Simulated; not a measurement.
# Cu2Rh4S8, PBE: a self-consistent calculation at fixed positions

Program: an electronic-structure code (development build), plane waves with its own PAW datasets. The cell is a slab in vacuum. It was generated, and needn't be a real material.

## Input

Lengths are in Å, energies in eV and positions fractional. Keys for the starting density, mixing and convergence are left out.

```yaml
crystal:
  lattice:
    - [7.040125, 0.0, 0.0]
    - [3.430218, -6.185572, 0.0]
    - [0.0, 0.0, 15.05641]
  atoms:
    - { symbol: Cu, position: [0.220805, 0.221747, 0.262104] }
    - { symbol: Cu, position: [0.551557, 0.552152, 0.36295] }
    - { symbol: Rh, position: [0.723837, 0.728938, 0.121259] }
    - { symbol: Rh, position: [0.896274, 0.886557, 0.308881] }
    - { symbol: Rh, position: [0.226966, 0.731892, 0.11786] }
    - { symbol: Rh, position: [0.724228, 0.216999, 0.117933] }
    - { symbol: S, position: [0.41466, 0.399475, 0.028199] }
    - { symbol: S, position: [0.892328, 0.903263, 0.030664] }
    - { symbol: S, position: [0.867219, 0.414957, 0.025895] }
    - { symbol: S, position: [0.048708, 0.579813, 0.207397] }
    - { symbol: S, position: [0.574789, 0.550069, 0.205699] }
    - { symbol: S, position: [0.035202, 0.040953, 0.211738] }
    - { symbol: S, position: [0.398435, 0.872607, 0.032005] }
    - { symbol: S, position: [0.586291, 0.039228, 0.206454] }
kpoints:
  mp_grid: { grid: [3, 3, 1], shift: [0.0, 0.0, 0.0] }
magnetization:
  spin_polarized: false
scf:
  occupations: { method: fermi_dirac }
  lower_state_search: "off"
hamiltonian:
  pseudopotentials: { kind: paw }
  xc: pbe
basis:
  ecutwfc: 420
```

## Result

- Free energy: -46076.3052 eV per cell, -3291.1647 eV per atom (its zero depends on the PAW datasets)
- Energy extrapolated to zero smearing: -46076.1502 eV per cell
- Valence electrons: 154
- k-points at the start of the run: 5
- Spin: not polarised

Electrons near each atom are the smooth valence density's integral over a sphere (radii in Å: Cu 1.40, Rh 1.40, S 1.32). The spheres may overlap, only waves up to 11 Å⁻¹ are summed, and the values aren't ionic charges.

| Atom | Electrons |
|---|---|
| Cu 1 | 18.33 |
| Cu 2 | 18.02 |
| Rh 3 | 16.46 |
| Rh 4 | 16.09 |
| Rh 5 | 16.37 |
| Rh 6 | 16.46 |
| S 7 | 5.11 |
| S 8 | 5.26 |
| S 9 | 5.06 |
| S 10 | 5.35 |
| S 11 | 5.34 |
| S 12 | 5.44 |
| S 13 | 5.16 |
| S 14 | 5.42 |

Long-wave Fourier components of the smooth valence density, as its integral over the cell times exp(-iG·r), in electrons:

| h k l | d, Å | Re | Im |
|---|---|---|---|
| 0 0 1 | 15.056 | 46.1 | -109 |
| 0 0 2 | 7.528 | -27.3 | -33.8 |
| 0 1 0 | 6.186 | -3.02 | 15.6 |
| 1 0 0 | 6.157 | -4.38 | 15.6 |
| 1 1 0 | 6.080 | 17.3 | 3.45 |
| 0 1 1 | 5.722 | 13.3 | 5.04 |
| 0 1 -1 | 5.722 | -2.77 | 7.27 |
| 1 0 1 | 5.699 | 11.0 | 6.44 |
| 1 0 -1 | 5.699 | -4.28 | 7.14 |
| 1 1 1 | 5.638 | 6.87 | -1.85 |
| 1 1 -1 | 5.638 | -0.25 | 13.1 |
| 0 0 3 | 5.019 | 7.00 | -15.8 |
| 0 1 2 | 4.779 | -3.27 | 1.24 |
| 0 1 -2 | 4.779 | -15.7 | 16.9 |

This state isn't known to be the ground state.
